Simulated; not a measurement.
# Au2Be4, r2SCAN with spin-orbit coupling: a self-consistent calculation at fixed positions

Program: an electronic-structure code (development build), plane waves with its own PAW datasets. The cell is a known structure type with other elements put in, then strained and with its atoms displaced. It was generated, and needn't be a real material.

## Input

Lengths are in Å, energies in eV and positions fractional. Keys for the starting density, mixing and convergence are left out.

```yaml
crystal:
  lattice:
    - [-0.002583, 3.178298, 3.176572]
    - [3.160955, 0.013681, 3.160308]
    - [3.183461, 3.18454, -0.008825]
  atoms:
    - { symbol: Au, position: [0.004245, 0.953714, 0.023434] }
    - { symbol: Au, position: [0.209538, 0.299954, 0.232297] }
    - { symbol: Be, position: [0.596692, 0.61523, 0.678783] }
    - { symbol: Be, position: [0.108665, 0.648194, 0.583655] }
    - { symbol: Be, position: [0.638928, 0.619506, 0.116892] }
    - { symbol: Be, position: [0.623246, 0.122153, 0.631417] }
kpoints:
  mp_grid: { grid: [5, 5, 5], shift: [0.5, 0.5, 0.0] }
magnetization:
  noncollinear: true
  spin_orbit: true
scf:
  occupations: { method: fermi_dirac }
hamiltonian:
  pseudopotentials: { kind: paw_fr }
  xc: r2scan
basis:
  ecutwfc: 500
```

## Result

- Free energy: -26650.1726 eV per cell, -4441.6954 eV per atom (its zero depends on the PAW datasets)
- Energy extrapolated to zero smearing: -26650.1548 eV per cell
- Valence electrons: 46
- k-points at the start of the run: 63
- Spin: spinor wavefunctions, with every site's spin moment under 0.01 μB

Electrons near each atom are the smooth valence density's integral over a sphere (radii in Å: Au 1.40, Be 1.31). The spheres may overlap, only waves up to 11 Å⁻¹ are summed, and the values aren't ionic charges.

| Atom | Electrons |
|---|---|
| Au 1 | 18.26 |
| Au 2 | 18.25 |
| Be 3 | 2.28 |
| Be 4 | 2.28 |
| Be 5 | 2.28 |
| Be 6 | 2.16 |

Long-wave Fourier components of the smooth valence density, as its integral over the cell times exp(-iG·r), in electrons:

| h k l | d, Å | Re | Im |
|---|---|---|---|
| 0 0 1 | 3.679 | 13.9 | -14.2 |
| 1 0 0 | 3.669 | 15.7 | -12.2 |
| 1 1 1 | 3.665 | 11.7 | 13.7 |
| 0 1 0 | 3.644 | 7.55 | -7.65 |
| 1 0 1 | 3.175 | 0.24 | -6.56 |
| 0 1 1 | 3.173 | -0.06 | 4.26 |
| 1 1 0 | 3.173 | -0.28 | 3.96 |
| 1 0 -1 | 2.253 | 16.8 | 2.40 |
| 1 1 2 | 2.251 | 16.8 | 1.28 |
| 2 1 1 | 2.247 | 16.5 | 3.20 |
| 0 1 -1 | 2.241 | 15.3 | 0.10 |
| 1 -1 0 | 2.237 | 15.1 | 1.84 |
| 1 2 1 | 2.235 | 15.8 | 1.19 |
| 0 1 2 | 1.921 | 7.07 | 6.41 |

This state isn't known to be the ground state.
